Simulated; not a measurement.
# Cu2Ba2Te6NY, PBE: a self-consistent calculation at fixed positions

Program: an electronic-structure code (development build), plane waves with its own PAW datasets. The cell is a crystal's, with a point defect. It was generated, and needn't be a real material.

## Input

Lengths are in Å, energies in eV and positions fractional. Keys for the starting density, mixing and convergence are left out.

```yaml
crystal:
  lattice:
    - [4.284037, -0.001632, -0.010702]
    - [2.144746, -7.140755, -0.037491]
    - [0.027447, -0.049336, -10.954425]
  atoms:
    - { symbol: Cu, position: [0.448997, 0.065463, 0.762468] }
    - { symbol: Cu, position: [0.544621, 0.936752, 0.259619] }
    - { symbol: Ba, position: [0.772711, 0.507654, 0.750643] }
    - { symbol: Ba, position: [0.249343, 0.50308, 0.240543] }
    - { symbol: Te, position: [0.336967, 0.28493, 0.925901] }
    - { symbol: Te, position: [0.578734, 0.715582, 0.43806] }
    - { symbol: Te, position: [0.675518, 0.708945, 0.050946] }
    - { symbol: Te, position: [0.353365, 0.264789, 0.554359] }
    - { symbol: "N", position: [0.930488, 0.02719, 0.000757] }
    - { symbol: "Y", position: [0.991392, 0.992439, 0.508336] }
    - { symbol: Te, position: [0.087134, 0.833758, 0.779735] }
    - { symbol: Te, position: [0.894059, 0.144843, 0.262573] }
kpoints:
  mp_grid: { grid: [5, 3, 2], shift: [0.5, 0.0, 0.5] }
magnetization:
  spin_polarized: false
scf:
  occupations: { method: fermi_dirac }
  lower_state_search: "off"
hamiltonian:
  pseudopotentials: { kind: paw }
  xc: pbe
total_charge: -1
basis:
  ecutwfc: 420
```

## Result

- Free energy: -71256.3134 eV per cell, -5938.0261 eV per atom (its zero depends on the PAW datasets)
- Energy extrapolated to zero smearing: -71256.2054 eV per cell
- Valence electrons: 171
- k-points at the start of the run: 15
- Spin: not polarised

Electrons near each atom are the smooth valence density's integral over a sphere (radii in Å: Cu 1.40, Ba 1.40, Te 1.40, N 1.02, Y 1.40). The spheres may overlap, only waves up to 11 Å⁻¹ are summed, and the values aren't ionic charges.

| Atom | Electrons |
|---|---|
| Cu 1 | 18.61 |
| Cu 2 | 18.58 |
| Ba 3 | 7.47 |
| Ba 4 | 7.45 |
| Te 5 | 14.14 |
| Te 6 | 14.34 |
| Te 7 | 14.08 |
| Te 8 | 14.30 |
| N 9 | 4.19 |
| Y 10 | 8.97 |
| Te 11 | 14.20 |
| Te 12 | 14.28 |

Long-wave Fourier components of the smooth valence density, as its integral over the cell times exp(-iG·r), in electrons:

| h k l | d, Å | Re | Im |
|---|---|---|---|
| 0 0 1 | 10.954 | -3.13 | 1.65 |
| 0 1 0 | 7.140 | 35.9 | 0.65 |
| 0 1 1 | 6.006 | 5.11 | 1.18 |
| 0 1 -1 | 5.957 | -16.8 | 2.97 |
| 0 0 2 | 5.477 | -22.3 | 13.8 |
| 0 1 2 | 4.365 | -28.8 | 6.59 |
| 0 1 -2 | 4.327 | -25.8 | -5.46 |
| 1 1 0 | 4.104 | -29.9 | 1.10 |
| 1 0 0 | 4.103 | -29.3 | -0.82 |
| 1 1 1 | 3.853 | -20.9 | 0.26 |
| 1 0 1 | 3.845 | 28.4 | 5.43 |
| 1 0 -1 | 3.839 | -21.6 | 0.89 |
| 1 1 -1 | 3.834 | 7.51 | 9.31 |
| 0 0 3 | 3.651 | -9.29 | 3.36 |

This state isn't known to be the ground state.
